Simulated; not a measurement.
# Zn2Al4O8, a composed functional: a self-consistent calculation at fixed positions

Program: an electronic-structure code (development build), plane waves with its own PAW datasets. The cell is strained, with displaced atoms. It was generated, and needn't be a real material.

## Input

Lengths are in Å, energies in eV and positions fractional. Keys for the starting density, mixing and convergence are left out.

```yaml
crystal:
  lattice:
    - [-0.009695, 4.090652, 4.131642]
    - [4.155759, -0.026296, 4.148242]
    - [4.149721, 4.101216, -0.020259]
  atoms:
    - { symbol: Zn, position: [0.135215, 0.118625, 0.128311] }
    - { symbol: Zn, position: [0.866917, 0.878555, 0.877774] }
    - { symbol: Al, position: [0.487757, 0.507003, 0.504217] }
    - { symbol: Al, position: [0.998946, 0.498579, 0.498404] }
    - { symbol: Al, position: [0.494974, 0.506494, 0.001533] }
    - { symbol: Al, position: [0.495275, 0.001007, 0.499602] }
    - { symbol: O, position: [0.265422, 0.264651, 0.264907] }
    - { symbol: O, position: [0.290246, 0.740842, 0.732226] }
    - { symbol: O, position: [0.259938, 0.265638, 0.704614] }
    - { symbol: O, position: [0.732346, 0.289459, 0.742438] }
    - { symbol: O, position: [0.712471, 0.268078, 0.256732] }
    - { symbol: O, position: [0.741442, 0.734889, 0.729881] }
    - { symbol: O, position: [0.259421, 0.698644, 0.265342] }
    - { symbol: O, position: [0.739621, 0.745247, 0.282463] }
kpoints:
  mp_grid: { grid: [4, 4, 4], shift: [0.5, 0.0, 0.0] }
magnetization:
  spin_polarized: false
scf:
  occupations: { method: fermi_dirac }
  lower_state_search: "off"
hamiltonian:
  pseudopotentials: { kind: paw }
  xc: { exchange: { pbe: 0.17, rpbe: 0.83 }, correlation: lyp }
basis:
  ecutwfc: 420
```

## Result

- Free energy: -13384.4747 eV per cell, -956.0339 eV per atom (its zero depends on the PAW datasets)
- Energy extrapolated to zero smearing: -13384.4747 eV per cell
- Valence electrons: 84
- k-points at the start of the run: 32
- Spin: not polarised

Electrons near each atom are the smooth valence density's integral over a sphere (radii in Å: Zn 1.40, Al 1.40, O 0.95). The spheres may overlap, only waves up to 11 Å⁻¹ are summed, and the values aren't ionic charges.

| Atom | Electrons |
|---|---|
| Zn 1 | 11.60 |
| Zn 2 | 11.74 |
| Al 3 | 3.23 |
| Al 4 | 3.45 |
| Al 5 | 3.37 |
| Al 6 | 3.34 |
| O 7 | 5.85 |
| O 8 | 5.85 |
| O 9 | 5.84 |
| O 10 | 5.82 |
| O 11 | 5.81 |
| O 12 | 5.83 |
| O 13 | 5.87 |
| O 14 | 5.83 |

Long-wave Fourier components of the smooth valence density, as the integral over the cell of the density times exp(-iG·r), in electrons:

| h k l | d, Å | Re | Im |
|---|---|---|---|
| 0 1 0 | 4.798 | 6.11 | 0.12 |
| 0 0 1 | 4.789 | 5.91 | -0.41 |
| 1 0 0 | 4.772 | 5.49 | -0.20 |
| 1 1 1 | 4.757 | -5.22 | 0.32 |
| 0 1 1 | 4.158 | 0.50 | -0.06 |
| 1 1 0 | 4.150 | -0.63 | 0.82 |
| 1 0 1 | 4.109 | -1.14 | 0.83 |
| 1 0 -1 | 2.938 | 17.5 | 1.08 |
| 1 2 1 | 2.936 | -18.0 | 1.27 |
| 0 1 -1 | 2.933 | 17.6 | -0.11 |
| 1 -1 0 | 2.928 | 17.6 | -0.15 |
| 1 1 2 | 2.917 | -17.8 | 0.63 |
| 2 1 1 | 2.907 | -17.5 | -0.56 |
| 0 2 1 | 2.508 | -8.98 | -0.21 |

This state isn't known to be the ground state.
